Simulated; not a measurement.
# Zn2V4O8, PBE: a self-consistent calculation at fixed positions

Program: an electronic-structure code (development build), plane waves with its own PAW datasets. The cell is strained, with displaced atoms. It was generated, and needn't be a real material.

## Input

Lengths are in Å, energies in eV and positions fractional. Keys for the starting density, mixing and convergence are left out.

```yaml
crystal:
  lattice:
    - [0.080118, 4.224697, 4.36515]
    - [4.098761, 0.00058, 4.444688]
    - [4.109909, 4.315383, -0.010568]
  atoms:
    - { symbol: Zn, position: [0.99921, 0.011673, 0.011036] }
    - { symbol: Zn, position: [0.259116, 0.215162, 0.246781] }
    - { symbol: V, position: [0.614962, 0.604334, 0.639088] }
    - { symbol: V, position: [0.127717, 0.632784, 0.62817] }
    - { symbol: V, position: [0.635173, 0.619482, 0.137906] }
    - { symbol: V, position: [0.607654, 0.148577, 0.612343] }
    - { symbol: O, position: [0.388365, 0.410473, 0.368749] }
    - { symbol: O, position: [0.391483, 0.866194, 0.886633] }
    - { symbol: O, position: [0.391961, 0.403093, 0.818973] }
    - { symbol: O, position: [0.86648, 0.441642, 0.839693] }
    - { symbol: O, position: [0.837725, 0.388738, 0.381889] }
    - { symbol: O, position: [0.897384, 0.852732, 0.877129] }
    - { symbol: O, position: [0.374424, 0.839036, 0.393473] }
    - { symbol: O, position: [0.871101, 0.868413, 0.396151] }
kpoints:
  mp_grid: { grid: [4, 4, 4], shift: [0.5, 0.0, 0.0] }
magnetization:
  spin_polarized: false
scf:
  occupations: { method: fermi_dirac }
  lower_state_search: "off"
hamiltonian:
  pseudopotentials: { kind: paw }
  xc: pbe
basis:
  ecutwfc: 420
```

## Result

- Free energy: -22833.0912 eV per cell, -1630.9351 eV per atom (its zero depends on the PAW datasets)
- Energy extrapolated to zero smearing: -22832.8636 eV per cell
- Valence electrons: 124
- k-points at the start of the run: 32
- Spin: not polarised

Electrons near each atom are the smooth valence density's integral over a sphere (radii in Å: Zn 1.40, V 1.40, O 0.95). The spheres may overlap, only waves up to 11 Å⁻¹ are summed, and the values aren't ionic charges.

| Atom | Electrons |
|---|---|
| Zn 1 | 11.88 |
| Zn 2 | 11.50 |
| V 3 | 12.93 |
| V 4 | 13.14 |
| V 5 | 12.95 |
| V 6 | 12.72 |
| O 7 | 5.72 |
| O 8 | 5.70 |
| O 9 | 5.81 |
| O 10 | 5.75 |
| O 11 | 5.77 |
| O 12 | 5.69 |
| O 13 | 5.78 |
| O 14 | 5.69 |

Long-wave Fourier components of the smooth valence density, as the integral over the cell of the density times exp(-iG·r), in electrons:

| h k l | d, Å | Re | Im |
|---|---|---|---|
| 0 0 1 | 4.939 | -8.13 | 6.28 |
| 1 1 1 | 4.928 | -12.1 | -7.65 |
| 0 1 0 | 4.918 | -9.42 | 7.99 |
| 1 0 0 | 4.801 | -8.05 | 5.52 |
| 1 1 0 | 4.409 | 5.46 | -1.95 |
| 1 0 1 | 4.268 | 4.47 | -0.17 |
| 0 1 1 | 4.063 | 2.12 | -3.49 |
| 0 1 -1 | 3.099 | 18.5 | 6.83 |
| 2 1 1 | 3.035 | 17.3 | 0.71 |
| 1 2 1 | 3.013 | 17.5 | 0.39 |
| 1 1 2 | 2.976 | 16.9 | 1.44 |
| 1 0 -1 | 2.963 | 17.0 | 0.14 |
| 1 -1 0 | 2.911 | 17.0 | -7.39 |
| 1 2 0 | 2.652 | 13.5 | 17.7 |

This state isn't known to be the ground state.
